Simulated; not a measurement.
# LuNaS2, PBE: a self-consistent calculation at fixed positions

Program: an electronic-structure code (development build), plane waves with its own PAW datasets. The cell matches entry 2019541 of the Crystallography Open Database, at 1.019 times its volume per atom.

## Input

Lengths are in Å, energies in eV and positions fractional. Keys for the starting density, mixing and convergence are left out.

```yaml
crystal:
  lattice:
    - [3.915953, 0.0, 0.0]
    - [-1.957977, 3.391317, 0.0]
    - [0.0, -2.260874, 6.659274]
  atoms:
    - { symbol: Lu, position: [0.5, 1.0, 0.5] }
    - { symbol: Na, position: [0.0, 0.0, 0.0] }
    - { symbol: S, position: [0.24146, 0.48292, 0.72438] }
    - { symbol: S, position: [0.75854, 0.51708, 0.27562] }
kpoints:
  mp_grid: { grid: [5, 6, 3], shift: [0.0, 0.5, 0.5] }
magnetization:
  spin_polarized: false
scf:
  occupations: { method: fermi_dirac }
  lower_state_search: "off"
hamiltonian:
  pseudopotentials: { kind: paw }
  xc: pbe
basis:
  ecutwfc: 420
```

## Result

- Free energy: -18030.2779 eV per cell, -4507.5695 eV per atom (its zero depends on the PAW datasets)
- Energy extrapolated to zero smearing: -18030.2779 eV per cell
- Valence electrons: 46
- k-points at the start of the run: 45
- Spin: not polarised

Electrons near each atom are the smooth valence density's integral over a sphere (radii in Å: Lu 1.40, Na 1.40, S 1.32). The spheres may overlap, only waves up to 11 Å⁻¹ are summed, and the values aren't ionic charges.

| Atom | Electrons |
|---|---|
| Lu 1 | 22.83 |
| Na 2 | 8.24 |
| S 3 | 5.42 |
| S 4 | 5.42 |

Long-wave Fourier components of the smooth valence density, as its integral over the cell times exp(-iG·r), in electrons:

| h k l | d, Å | Re | Im |
|---|---|---|---|
| 0 0 1 | 6.659 | -16.1 | 0.00 |
| 1 0 0 | 3.344 | -10.9 | 0.00 |
| 1 -1 0 | 3.344 | -10.9 | 0.00 |
| 0 1 -1 | 3.344 | -10.9 | 0.00 |
| 0 0 2 | 3.330 | 19.1 | 0.00 |
| 1 0 -1 | 3.211 | 18.6 | 0.00 |
| 1 -1 1 | 3.211 | 18.6 | 0.00 |
| 0 1 0 | 3.211 | 18.6 | 0.00 |
| 0 1 -2 | 2.806 | 27.6 | 0.00 |
| 1 0 1 | 2.806 | 27.6 | 0.00 |
| 1 -1 -1 | 2.806 | 27.6 | 0.00 |
| 0 1 1 | 2.586 | -8.31 | 0.00 |
| 1 0 -2 | 2.586 | -8.31 | 0.00 |
| 1 -1 2 | 2.586 | -8.31 | 0.00 |

This state isn't known to be the ground state.
